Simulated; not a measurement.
# SeCa, a composed functional: a self-consistent calculation at fixed positions

Program: an electronic-structure code (development build), plane waves with its own PAW datasets. The cell is a known structure type with other elements put in, at an estimated volume, with no exact symmetry. It was generated, and needn't be a real material.

## Input

Lengths are in Å, energies in eV and positions fractional. Keys for the starting density, mixing and convergence are left out.

```yaml
crystal:
  lattice:
    - [-0.04851555, 2.822759, 2.94368103]
    - [2.70728446, 0.00076732, 2.89439817]
    - [2.80980859, 2.87600125, -0.1017568]
  atoms:
    - { symbol: Se, position: [0.019431, 0.950172, 0.006039] }
    - { symbol: Ca, position: [0.504733, 0.459521, 0.532873] }
kpoints:
  mp_grid: { grid: [4, 4, 3], shift: [0, 0, 0] }
magnetization:
  spin_polarized: false
scf:
  occupations: { method: cold, width: 0.1482 }
hamiltonian:
  pseudopotentials: { kind: paw }
  xc: { exchange: pbesol, correlation: pbesol, exx: { coeff: 0.337 } }
basis:
  ecutwfc: 420
```

## Result

The hybrid ran on the mesh above. Its free energy and density were then corrected to a 5×6×5 mesh, by adding the change that a PBEsol run showed between the two meshes.

- Free energy: -7251.8085 eV per cell, -3625.9043 eV per atom (its zero depends on the PAW datasets)
- Valence electrons: 26
- k-points at the start of the run: 26
- Spin: not polarised

Electrons near each atom are the smooth valence density's integral over a sphere (radii in Å: Se 1.40, Ca 1.40). The spheres may overlap, only waves up to 11 Å⁻¹ are summed, and the values aren't ionic charges.

| Atom | Electrons |
|---|---|
| Se 1 | 15.23 |
| Ca 2 | 8.49 |

Long-wave Fourier components of the smooth valence density, as its integral over the cell times exp(-iG·r), in electrons:

| h k l | d, Å | Re | Im |
|---|---|---|---|
| 0 0 1 | 3.406 | 5.84 | 0.82 |
| 1 0 0 | 3.322 | 5.55 | -1.25 |
| 1 1 1 | 3.251 | 5.44 | 1.66 |
| 0 1 0 | 3.246 | 5.20 | 2.05 |
| 1 1 0 | 2.966 | 16.1 | 3.31 |
| 1 0 1 | 2.848 | 15.7 | -2.93 |
| 0 1 1 | 2.780 | 15.2 | 3.08 |
| 1 0 -1 | 2.083 | 11.8 | -0.02 |
| 0 1 -1 | 2.072 | 10.9 | 4.44 |
| 2 1 1 | 2.037 | 11.6 | 0.20 |
| 1 1 2 | 2.008 | 11.2 | 0.23 |
| 1 2 1 | 1.977 | 10.2 | 4.39 |
| 1 -1 0 | 1.971 | 10.2 | -4.19 |
| 1 1 -1 | 1.810 | 3.98 | 0.29 |

This state isn't known to be the ground state.
